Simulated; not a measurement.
# ZrF2, a composed functional: a self-consistent calculation at fixed positions

Program: an electronic-structure code (development build), plane waves with its own PAW datasets. The cell is a known structure type with other elements put in, then strained and with its atoms displaced. It was generated, and needn't be a real material.

## Input

Lengths are in Å, energies in eV and positions fractional. Keys for the starting density, mixing and convergence are left out.

```yaml
crystal:
  lattice:
    - [-0.100146, 2.395418, 2.397127]
    - [2.472516, -0.085753, 2.382735]
    - [2.538128, 2.446637, -0.151365]
  atoms:
    - { symbol: Zr, position: [0.004381, 0.006357, 0.942456] }
    - { symbol: F, position: [0.217883, 0.24312, 0.217325] }
    - { symbol: F, position: [0.764361, 0.772659, 0.676558] }
kpoints:
  mp_grid: { grid: [4, 4, 4], shift: [0, 0, 0] }
magnetization:
  spin_polarized: false
scf:
  occupations: { method: fermi_dirac }
hamiltonian:
  pseudopotentials: { kind: paw }
  xc: { exchange: pbesol, correlation: pbesol, exx: { coeff: 0.051 } }
basis:
  ecutwfc: 420
```

## Result

The hybrid ran on the mesh above. Its free energy and density were then corrected to a 6×6×6 mesh, by adding the change that a PBEsol run showed between the two meshes.

- Free energy: -5734.6862 eV per cell, -1911.5621 eV per atom (its zero depends on the PAW datasets)
- Valence electrons: 26
- k-points at the start of the run: 36
- Spin: not polarised

Electrons near each atom are the smooth valence density's integral over a sphere (radii in Å: Zr 1.40, F 0.96). The spheres may overlap, only waves up to 11 Å⁻¹ are summed, and the values aren't ionic charges.

| Atom | Electrons |
|---|---|
| Zr 1 | 10.63 |
| F 2 | 6.88 |
| F 3 | 6.87 |

Long-wave Fourier components of the smooth valence density, as its integral over the cell times exp(-iG·r), in electrons:

| h k l | d, Å | Re | Im |
|---|---|---|---|
| 0 0 1 | 2.982 | 4.21 | 1.65 |
| 1 0 0 | 2.898 | 7.22 | -0.08 |
| 0 1 0 | 2.882 | 6.62 | -0.27 |
| 1 1 1 | 2.749 | 4.00 | 1.15 |
| 0 1 1 | 2.551 | -4.71 | -1.18 |
| 1 0 1 | 2.461 | -4.43 | -2.10 |
| 1 1 0 | 2.459 | -4.62 | -0.37 |
| 1 0 -1 | 1.832 | 9.14 | -2.90 |
| 0 1 -1 | 1.790 | 8.62 | -3.52 |
| 1 -1 0 | 1.786 | 9.44 | 0.78 |
| 1 1 2 | 1.757 | 7.20 | 5.69 |
| 1 2 1 | 1.714 | 8.32 | 2.41 |
| 2 1 1 | 1.692 | 7.81 | 2.99 |
| 0 1 2 | 1.558 | 2.02 | 1.57 |

This state isn't known to be the ground state.
